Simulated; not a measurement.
# O4K2F2Au2, a composed functional: a self-consistent calculation at fixed positions

Program: an electronic-structure code (development build), plane waves with its own PAW datasets. The cell is a known structure type with other elements put in, at an estimated volume. It was generated, and needn't be a real material.

## Input

Lengths are in Å, energies in eV and positions fractional. Keys for the starting density, mixing and convergence are left out.

```yaml
crystal:
  lattice:
    - [6.969138, 0.0, 0.0]
    - [0.0, 5.668806, 0.0]
    - [-1.419964, 0.0, 4.441309]
  atoms:
    - { symbol: O, position: [0.6891, 0.0363, 0.3323] }
    - { symbol: O, position: [0.3109, 0.5363, 0.6677] }
    - { symbol: O, position: [0.3109, 0.9637, 0.6677] }
    - { symbol: O, position: [0.6891, 0.4637, 0.3323] }
    - { symbol: K, position: [0.2894, 0.25, 0.1517] }
    - { symbol: K, position: [0.7106, 0.75, 0.8483] }
    - { symbol: F, position: [0.8814, 0.25, 0.7818] }
    - { symbol: F, position: [0.1186, 0.75, 0.2182] }
    - { symbol: Au, position: [0.8278, 0.25, 0.4245] }
    - { symbol: Au, position: [0.1722, 0.75, 0.5755] }
kpoints:
  mp_grid: { grid: [3, 3, 4], shift: [0.0, 0.5, 0.5] }
magnetization:
  spin_polarized: false
scf:
  occupations: { method: gaussian, width: 0.0586 }
  lower_state_search: "off"
hamiltonian:
  pseudopotentials: { kind: paw }
  xc: { exchange: b88, correlation: lyp }
basis:
  ecutwfc: 420
```

## Result

- Free energy: -33304.0560 eV per cell, -3330.4056 eV per atom (its zero depends on the PAW datasets)
- Energy extrapolated to zero smearing: -33304.0559 eV per cell
- Valence electrons: 94
- k-points at the start of the run: 12
- Spin: not polarised

Electrons near each atom are the smooth valence density's integral over a sphere (radii in Å: O 0.95, K 1.40, F 0.96, Au 1.40). The spheres may overlap, only waves up to 11 Å⁻¹ are summed, and the values aren't ionic charges.

| Atom | Electrons |
|---|---|
| O 1 | 6.21 |
| O 2 | 6.21 |
| O 3 | 6.21 |
| O 4 | 6.21 |
| K 5 | 7.84 |
| K 6 | 7.84 |
| F 7 | 7.15 |
| F 8 | 7.15 |
| Au 9 | 21.63 |
| Au 10 | 21.63 |

Long-wave Fourier components of the smooth valence density, as its integral over the cell times exp(-iG·r), in electrons:

| h k l | d, Å | Re | Im |
|---|---|---|---|
| 1 0 0 | 6.638 | 13.2 | 0.00 |
| 0 0 1 | 4.441 | -26.2 | 0.00 |
| 1 0 -1 | 4.355 | -18.5 | 0.00 |
| 1 1 0 | 4.311 | 25.7 | 0.00 |
| 1 -1 0 | 4.311 | -25.7 | 0.00 |
| 0 1 1 | 3.496 | -13.6 | 0.00 |
| 0 1 -1 | 3.496 | 13.6 | 0.00 |
| 1 1 -1 | 3.453 | -33.0 | 0.00 |
| 1 -1 -1 | 3.453 | 33.0 | 0.00 |
| 2 0 0 | 3.319 | -36.2 | 0.00 |
| 1 0 1 | 3.261 | 2.64 | 0.00 |
| 2 0 -1 | 3.160 | 21.8 | 0.00 |
| 2 1 0 | 2.864 | 30.8 | 0.00 |
| 2 -1 0 | 2.864 | -30.8 | 0.00 |

This state isn't known to be the ground state.
